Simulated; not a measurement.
# Br2O2Sc2, r2SCAN with spin-orbit coupling: a self-consistent calculation at fixed positions

Program: an electronic-structure code (development build), plane waves with its own PAW datasets. The cell is strained, with displaced atoms. It was generated, and needn't be a real material.

## Input

Lengths are in Å, energies in eV and positions fractional. Keys for the starting density, mixing and convergence are left out.

```yaml
crystal:
  lattice:
    - [3.596411, 0.026716, 0.069315]
    - [0.029754, 4.014582, -0.048049]
    - [0.169847, -0.105715, 8.570299]
  atoms:
    - { symbol: Br, position: [0.238426, 0.24241, 0.165079] }
    - { symbol: Br, position: [0.770303, 0.75118, 0.841758] }
    - { symbol: O, position: [0.740967, 0.74573, 0.473079] }
    - { symbol: O, position: [0.24399, 0.223763, 0.536225] }
    - { symbol: Sc, position: [0.74578, 0.250617, 0.390698] }
    - { symbol: Sc, position: [0.234514, 0.762072, 0.612231] }
kpoints:
  mp_grid: { grid: [5, 5, 2], shift: [0.0, 0.5, 0.0] }
magnetization:
  noncollinear: true
  spin_orbit: true
scf:
  occupations: { method: gaussian, width: 0.0672 }
hamiltonian:
  pseudopotentials: { kind: paw_fr }
  xc: r2scan
basis:
  ecutwfc: 500
```

## Result

- Free energy: -11008.6928 eV per cell, -1834.7821 eV per atom (its zero depends on the PAW datasets)
- Energy extrapolated to zero smearing: -11008.6928 eV per cell
- Valence electrons: 48
- k-points at the start of the run: 26
- Spin: spinor wavefunctions, with every site's spin moment under 0.01 μB

Electrons near each atom are the smooth valence density's integral over a sphere (radii in Å: Br 1.40, O 0.95, Sc 1.40). The spheres may overlap, only waves up to 11 Å⁻¹ are summed, and the values aren't ionic charges.

| Atom | Electrons |
|---|---|
| Br 1 | 6.16 |
| Br 2 | 6.16 |
| O 3 | 5.76 |
| O 4 | 5.77 |
| Sc 5 | 9.70 |
| Sc 6 | 9.82 |

Long-wave Fourier components of the smooth valence density, as the integral over the cell of the density times exp(-iG·r), in electrons:

| h k l | d, Å | Re | Im |
|---|---|---|---|
| 0 0 1 | 8.563 | -20.1 | 0.35 |
| 0 0 2 | 4.282 | 8.51 | -0.44 |
| 0 1 0 | 4.013 | 1.50 | 0.07 |
| 0 1 -1 | 3.669 | 13.0 | -0.32 |
| 0 1 1 | 3.600 | -14.6 | 0.56 |
| 1 0 0 | 3.594 | 1.22 | 0.00 |
| 1 0 1 | 3.361 | 4.71 | 0.77 |
| 1 0 -1 | 3.268 | -4.56 | -0.81 |
| 0 1 -2 | 2.965 | -3.21 | 1.20 |
| 0 1 2 | 2.893 | 4.39 | -0.69 |
| 0 0 3 | 2.854 | -6.65 | 0.83 |
| 1 0 2 | 2.808 | -19.7 | -0.13 |
| 1 0 -2 | 2.701 | 18.3 | 1.31 |
| 1 1 0 | 2.698 | -1.56 | -0.93 |

This state isn't known to be the ground state.
